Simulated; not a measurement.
# O8Cu2Re2, PBE +U: a self-consistent calculation at fixed positions

Program: an electronic-structure code (development build), plane waves with its own PAW datasets. The cell is a known structure type with other elements put in, then strained and with its atoms displaced. It was generated, and needn't be a real material.

## Input

Lengths are in Å, energies in eV and positions fractional. Keys for the starting density, mixing and convergence are left out.

```yaml
crystal:
  lattice:
    - [4.713474, 2.879882, -0.034658]
    - [4.709245, -2.872943, 0.016085]
    - [0.170593, 0.041173, -4.66112]
  atoms:
    - { symbol: O, position: [0.114436, 0.15105, 0.200761] }
    - { symbol: O, position: [0.86492, 0.883504, 0.781274] }
    - { symbol: Cu, position: [0.242505, 0.255076, 0.495511], spin: 1.0 }
    - { symbol: Cu, position: [0.763353, 0.740233, 0.523977], spin: 1.0 }
    - { symbol: O, position: [0.379717, 0.905952, 0.650859] }
    - { symbol: O, position: [0.09204, 0.622758, 0.309299] }
    - { symbol: O, position: [0.633468, 0.037691, 0.304383] }
    - { symbol: O, position: [0.909903, 0.382255, 0.722628] }
    - { symbol: O, position: [0.417668, 0.396541, 0.765116] }
    - { symbol: O, position: [0.581339, 0.595267, 0.235798] }
    - { symbol: Re, position: [0.76953, 0.246453, 0.033787], spin: 2.0 }
    - { symbol: Re, position: [0.252266, 0.74825, 0.019274], spin: 2.0 }
kpoints:
  mp_grid: { grid: [4, 4, 4], shift: [0.5, 0.0, 0.5] }
magnetization:
  spin_polarized: true
scf:
  occupations: { method: fermi_dirac }
hamiltonian:
  pseudopotentials: { kind: paw }
  xc: pbe
  hubbard:
    projectors: all-electron-ortho-atomic
    sites:
      - { species: Cu, l: d, u: 4.04, j: 0.52 }
      - { species: Re, l: d, u: 4.06, j: 0.97 }
basis:
  ecutwfc: 420
```

## Result

- Free energy: -39506.2259 eV per cell, -3292.1855 eV per atom (its zero depends on the PAW datasets)
- Energy extrapolated to zero smearing: -39506.1738 eV per cell
- Valence electrons: 116
- k-points at the start of the run: 32
- Spin: collinear
- Total spin moment of the cell: about -1.9 μB

Electrons near each atom are the smooth valence density's integral over a sphere (radii in Å: O 0.95, Cu 1.40, Re 1.40). The spheres may overlap, only waves up to 11 Å⁻¹ are summed, and the values aren't ionic charges. The spin moments are the program's own, from other spheres that don't overlap.

| Atom | Electrons | Spin moment, μB |
|---|---|---|
| O 1 | 5.76 | -0.09 |
| O 2 | 5.70 | -0.13 |
| Cu 3 | 19.73 | -0.69 |
| Cu 4 | 20.30 | -0.75 |
| O 5 | 5.63 | -0.32 |
| O 6 | 5.74 | -0.16 |
| O 7 | 5.67 | -0.20 |
| O 8 | 5.71 | -0.14 |
| O 9 | 5.60 | -0.09 |
| O 10 | 5.75 | -0.06 |
| Re 11 | 14.03 | -0.17 |
| Re 12 | 13.84 | 0.61 |

Long-wave Fourier components of the smooth valence density, as its integral over the cell times exp(-iG·r), in electrons:

| h k l | d, Å | Re | Im |
|---|---|---|---|
| 1 0 0 | 4.910 | 3.20 | 0.57 |
| 0 1 0 | 4.907 | -1.07 | 0.82 |
| 1 1 0 | 4.708 | -13.4 | -1.27 |
| 0 0 1 | 4.660 | -15.2 | -1.79 |
| 1 0 1 | 3.441 | -1.76 | 1.06 |
| 0 1 1 | 3.388 | -1.41 | -2.67 |
| 1 1 1 | 3.378 | 48.2 | -4.68 |
| 0 1 -1 | 3.371 | 2.03 | -1.42 |
| 1 0 -1 | 3.322 | 3.57 | 0.91 |
| 1 1 -1 | 3.250 | 49.8 | 2.50 |
| 1 -1 0 | 2.876 | 13.7 | 3.34 |
| 2 1 0 | 2.756 | -7.18 | -0.63 |
| 1 2 0 | 2.754 | -8.44 | 1.47 |
| 1 -1 1 | 2.467 | -27.4 | 5.50 |

This state isn't known to be the ground state.
